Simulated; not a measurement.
# Hg2Pb4, PBE with spin-orbit coupling: a self-consistent calculation at fixed positions

Program: an electronic-structure code (development build), plane waves with its own PAW datasets. The cell is a known structure type with other elements put in, at an estimated volume. It was generated, and needn't be a real material.

## Input

Lengths are in Å, energies in eV and positions fractional. Keys for the starting density, mixing and convergence are left out.

```yaml
crystal:
  lattice:
    - [0.0, 0.0, 5.882187]
    - [3.809247, -3.809247, 2.941093]
    - [3.809247, 3.809247, -2.941093]
  atoms:
    - { symbol: Hg, position: [0.25, 0.0, 0.0] }
    - { symbol: Hg, position: [0.75, 0.0, 0.0] }
    - { symbol: Pb, position: [0.667, 0.5, 0.834] }
    - { symbol: Pb, position: [0.167, 0.166, 0.5] }
    - { symbol: Pb, position: [0.333, 0.5, 0.166] }
    - { symbol: Pb, position: [0.833, 0.834, 0.5] }
kpoints:
  mp_grid: { grid: [4, 4, 4], shift: [0.0, 0.0, 0.0] }
magnetization:
  noncollinear: true
  spin_orbit: true
scf:
  occupations: { method: cold, width: 0.0138 }
hamiltonian:
  pseudopotentials: { kind: paw_fr }
  xc: pbe
basis:
  ecutwfc: 420
```

## Result

- Free energy: -75488.1139 eV per cell, -12581.3523 eV per atom (its zero depends on the PAW datasets)
- Energy extrapolated to zero smearing: -75488.1138 eV per cell
- Valence electrons: 96
- k-points at the start of the run: 64 (the crystal's symmetry wasn't imposed)
- Spin: spinor wavefunctions, with every site's spin moment under 0.01 μB

Electrons near each atom are the smooth valence density's integral over a sphere (radii in Å: Hg 1.40, Pb 1.40). The spheres may overlap, only waves up to 11 Å⁻¹ are summed, and the values aren't ionic charges.

| Atom | Electrons |
|---|---|
| Hg 1 | 18.63 |
| Hg 2 | 18.63 |
| Pb 3 | 11.99 |
| Pb 4 | 11.99 |
| Pb 5 | 11.99 |
| Pb 6 | 11.99 |

Long-wave Fourier components of the smooth valence density, as its integral over the cell times exp(-iG·r), in electrons:

| h k l | d, Å | Re | Im |
|---|---|---|---|
| 0 0 1 | 5.387 | 23.0 | 0.00 |
| 0 1 0 | 5.387 | 23.0 | 0.00 |
| 0 1 1 | 3.809 | 10.9 | 0.00 |
| 0 1 -1 | 3.809 | 10.9 | 0.00 |
| 1 0 1 | 2.948 | -22.0 | 0.00 |
| 1 -1 0 | 2.948 | 22.0 | 0.00 |
| 1 -1 -1 | 2.948 | -22.0 | 0.00 |
| 1 1 1 | 2.948 | 22.0 | 0.00 |
| 1 0 -2 | 2.948 | 22.0 | 0.00 |
| 1 2 0 | 2.948 | -22.0 | 0.00 |
| 1 2 -1 | 2.948 | 22.0 | 0.00 |
| 1 1 -2 | 2.948 | -22.0 | 0.00 |
| 2 1 -1 | 2.941 | 4.64 | 0.00 |
| 0 0 2 | 2.693 | 29.3 | 0.00 |

This state isn't known to be the ground state.
